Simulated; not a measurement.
# F6TiRb2K, a composed functional: a self-consistent calculation at fixed positions

Program: an electronic-structure code (development build), plane waves with its own PAW datasets. The cell is a slab in vacuum. It was generated, and needn't be a real material.

## Input

Lengths are in Å, energies in eV and positions fractional. Keys for the starting density, mixing and convergence are left out.

```yaml
crystal:
  lattice:
    - [6.288428, 0.0, 0.0]
    - [3.101099, -5.415317, 0.0]
    - [0.0, 0.0, 14.46799]
  atoms:
    - { symbol: F, position: [0.339936, 0.888183, 0.107545] }
    - { symbol: F, position: [0.924827, 0.263726, 0.104568] }
    - { symbol: F, position: [0.099545, 0.508568, 0.311269] }
    - { symbol: F, position: [0.502327, 0.10169, 0.320987] }
    - { symbol: F, position: [0.47343, 0.586882, 0.301367] }
    - { symbol: F, position: [0.90599, 0.91604, 0.11479] }
    - { symbol: Ti, position: [0.031415, 0.010327, 0.02706] }
    - { symbol: Rb, position: [0.380957, 0.37141, 0.128628] }
    - { symbol: Rb, position: [0.06037, 0.018384, 0.302184] }
    - { symbol: K, position: [0.702125, 0.71335, 0.234076] }
kpoints:
  mp_grid: { grid: [4, 4, 1], shift: [0.0, 0.0, 0.0] }
magnetization:
  spin_polarized: false
scf:
  occupations: { method: fermi_dirac }
  lower_state_search: "off"
hamiltonian:
  pseudopotentials: { kind: paw }
  xc: { exchange: b88, correlation: pbe }
basis:
  ecutwfc: 420
```

## Result

- Free energy: -15469.8494 eV per cell, -1546.9849 eV per atom (its zero depends on the PAW datasets)
- Energy extrapolated to zero smearing: -15469.6042 eV per cell
- Valence electrons: 81
- k-points at the start of the run: 10
- Spin: not polarised

Electrons near each atom are the smooth valence density's integral over a sphere (radii in Å: F 0.96, Ti 1.40, Rb 1.40, K 1.40). The spheres may overlap, only waves up to 11 Å⁻¹ are summed, and the values aren't ionic charges.

| Atom | Electrons |
|---|---|
| F 1 | 6.66 |
| F 2 | 6.74 |
| F 3 | 6.57 |
| F 4 | 6.57 |
| F 5 | 6.64 |
| F 6 | 6.76 |
| Ti 7 | 11.81 |
| Rb 8 | 7.44 |
| Rb 9 | 7.46 |
| K 10 | 8.01 |

Long-wave Fourier components of the smooth valence density, as the integral over the cell of the density times exp(-iG·r), in electrons:

| h k l | d, Å | Re | Im |
|---|---|---|---|
| 0 0 1 | 14.468 | 23.3 | -57.7 |
| 0 0 2 | 7.234 | -15.0 | -13.5 |
| 1 0 0 | 5.457 | 8.52 | -5.86 |
| 1 1 0 | 5.419 | 11.2 | -3.60 |
| 0 1 0 | 5.415 | 13.2 | 1.63 |
| 1 0 1 | 5.106 | 9.62 | -0.20 |
| 1 0 -1 | 5.106 | 15.7 | -1.40 |
| 1 1 1 | 5.075 | 12.8 | -6.63 |
| 1 1 -1 | 5.075 | 14.7 | -4.13 |
| 0 1 1 | 5.072 | 17.3 | -4.45 |
| 0 1 -1 | 5.072 | 10.2 | 0.81 |
| 0 0 3 | 4.823 | 15.3 | -7.94 |
| 1 0 2 | 4.356 | 14.7 | -9.58 |
| 1 0 -2 | 4.356 | 10.6 | 5.07 |

This state isn't known to be the ground state.
